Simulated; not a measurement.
# ZnCa2N2, a composed functional: a self-consistent calculation at fixed positions

Program: an electronic-structure code (development build), plane waves with its own PAW datasets. The cell matches entry 1005002 of the Crystallography Open Database, at 0.973 times its volume per atom.

## Input

Lengths are in Å, energies in eV and positions fractional. Keys for the starting density, mixing and convergence are left out.

```yaml
crystal:
  lattice:
    - [0.0, 3.551339, 0.0]
    - [3.551339, 0.0, 0.0]
    - [1.77567, 1.77567, -6.272348]
  atoms:
    - { symbol: Zn, position: [0.0, 0.0, 0.0] }
    - { symbol: Ca, position: [0.336, 0.336, 0.328] }
    - { symbol: Ca, position: [0.664, 0.664, 0.672] }
    - { symbol: "N", position: [0.1455, 0.1455, 0.709] }
    - { symbol: "N", position: [0.8545, 0.8545, 0.291] }
kpoints:
  mp_grid: { grid: [3, 3, 2], shift: [0, 0, 0] }
magnetization:
  spin_polarized: false
scf:
  occupations: { method: fermi_dirac, width: 0.0475 }
hamiltonian:
  pseudopotentials: { kind: paw }
  xc: { exchange: pbesol, correlation: pbesol, exx: { coeff: 0.279 } }
basis:
  ecutwfc: 420
```

## Result

The hybrid ran on the mesh above. Its free energy and density were then corrected to a 5×5×3 mesh, by adding the change that a PBEsol run showed between the two meshes.

- Free energy: -7661.7310 eV per cell, -1532.3462 eV per atom (its zero depends on the PAW datasets)
- Valence electrons: 42
- k-points at the start of the run: 8
- Spin: not polarised

Electrons near each atom are the smooth valence density's integral over a sphere (radii in Å: Zn 1.40, Ca 1.40, N 1.02). The spheres may overlap, only waves up to 11 Å⁻¹ are summed, and the values aren't ionic charges.

| Atom | Electrons |
|---|---|
| Zn 1 | 12.04 |
| Ca 2 | 8.60 |
| Ca 3 | 8.60 |
| N 4 | 4.85 |
| N 5 | 4.85 |

Long-wave Fourier components of the smooth valence density, as the integral over the cell of the density times exp(-iG·r), in electrons:

| h k l | d, Å | Re | Im |
|---|---|---|---|
| 0 0 1 | 6.272 | 0.37 | 0.00 |
| 0 1 0 | 3.417 | 7.42 | 0.00 |
| 0 1 1 | 3.417 | 7.42 | 0.00 |
| 1 0 0 | 3.417 | 7.42 | 0.00 |
| 1 0 1 | 3.417 | 7.42 | 0.00 |
| 0 0 2 | 3.136 | -4.61 | 0.00 |
| 0 1 2 | 2.707 | 12.4 | 0.00 |
| 0 1 -1 | 2.707 | 12.4 | 0.00 |
| 1 0 2 | 2.707 | 12.4 | 0.00 |
| 1 0 -1 | 2.707 | 12.4 | 0.00 |
| 1 1 1 | 2.511 | 22.8 | 0.00 |
| 1 -1 0 | 2.511 | 22.8 | 0.00 |
| 1 1 0 | 2.331 | 1.65 | 0.00 |
| 1 1 2 | 2.331 | 1.65 | 0.00 |

This state isn't known to be the ground state.
